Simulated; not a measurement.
# Ni8Ga3GeCu4, r2SCAN: a self-consistent calculation at fixed positions

Program: an electronic-structure code (development build), plane waves with its own PAW datasets. The cell is a crystal's, with a point defect. It was generated, and needn't be a real material.

## Input

Lengths are in Å, energies in eV and positions fractional. Keys for the starting density, mixing and convergence are left out.

```yaml
crystal:
  lattice:
    - [-2.870089, 5.682986, 2.884992]
    - [2.889174, -2.835103, 5.77629]
    - [2.877101, 2.840605, 0.008788]
  atoms:
    - { symbol: Ni, position: [0.117355, 0.205439, 0.421842], spin: 2.0 }
    - { symbol: Ni, position: [0.151038, 0.683447, 0.926075], spin: 2.0 }
    - { symbol: Ni, position: [0.625772, 0.934158, 0.160506], spin: 2.0 }
    - { symbol: Ni, position: [0.614392, 0.442932, 0.693999], spin: 2.0 }
    - { symbol: Ni, position: [0.350784, 0.552518, 0.296606], spin: 2.0 }
    - { symbol: Ni, position: [0.390099, 0.053812, 0.780715], spin: 2.0 }
    - { symbol: Ni, position: [0.881387, 0.315965, 0.080143], spin: 2.0 }
    - { symbol: Ni, position: [0.860664, 0.815794, 0.583277], spin: 2.0 }
    - { symbol: Ga, position: [0.013296, 0.002178, 0.98556] }
    - { symbol: Ga, position: [0.984759, 0.501845, 0.509896] }
    - { symbol: Ge, position: [0.499744, 0.758324, 0.721711] }
    - { symbol: Ga, position: [0.515213, 0.262856, 0.245759] }
    - { symbol: Cu, position: [0.251856, 0.377683, 0.839856], spin: 1.0 }
    - { symbol: Cu, position: [0.258421, 0.871751, 0.368859], spin: 1.0 }
    - { symbol: Cu, position: [0.732804, 0.114223, 0.631636], spin: 1.0 }
    - { symbol: Cu, position: [0.755912, 0.596501, 0.13624], spin: 1.0 }
kpoints:
  mp_grid: { grid: [3, 3, 5], shift: [0.5, 0.5, 0.0] }
magnetization:
  spin_polarized: true
scf:
  occupations: { method: fermi_dirac }
hamiltonian:
  pseudopotentials: { kind: paw }
  xc: r2scan
basis:
  ecutwfc: 500
```

## Result

- Free energy: -88963.6748 eV per cell, -5560.2297 eV per atom (its zero depends on the PAW datasets)
- Energy extrapolated to zero smearing: -88963.5207 eV per cell
- Valence electrons: 273
- k-points at the start of the run: 23
- Spin: collinear, with every site's spin moment under 0.01 μB

Electrons near each atom are the smooth valence density's integral over a sphere (radii in Å: Ni 1.38, Ga 1.40, Ge 1.40, Cu 1.40). The spheres may overlap, only waves up to 11 Å⁻¹ are summed, and the values aren't ionic charges.

| Atom | Electrons |
|---|---|
| Ni 1 | 17.79 |
| Ni 2 | 17.90 |
| Ni 3 | 17.82 |
| Ni 4 | 17.90 |
| Ni 5 | 17.88 |
| Ni 6 | 17.89 |
| Ni 7 | 17.89 |
| Ni 8 | 17.78 |
| Ga 9 | 12.23 |
| Ga 10 | 12.42 |
| Ge 11 | 13.35 |
| Ga 12 | 12.35 |
| Cu 13 | 18.89 |
| Cu 14 | 18.75 |
| Cu 15 | 18.90 |
| Cu 16 | 18.90 |

Long-wave Fourier components of the smooth valence density, as its integral over the cell times exp(-iG·r), in electrons:

| h k l | d, Å | Re | Im |
|---|---|---|---|
| 0 1 0 | 6.954 | -4.62 | -0.30 |
| 1 0 0 | 6.616 | -5.35 | -0.75 |
| 1 -1 0 | 5.250 | -8.17 | 6.66 |
| 1 1 0 | 4.438 | -1.86 | -0.13 |
| 0 0 1 | 3.875 | -2.64 | 5.24 |
| 1 0 1 | 3.858 | 2.19 | -5.60 |
| 0 2 0 | 3.477 | 8.87 | 8.48 |
| 0 1 1 | 3.471 | -5.92 | 6.94 |
| 1 -1 1 | 3.432 | -4.18 | 3.41 |
| 1 1 1 | 3.318 | -20.4 | -5.27 |
| 1 -2 0 | 3.314 | -23.5 | 9.11 |
| 2 0 0 | 3.308 | -26.4 | -1.96 |
| 0 1 -1 | 3.305 | -15.4 | -5.62 |
| 2 -1 0 | 3.202 | 12.6 | 6.50 |

This state isn't known to be the ground state.
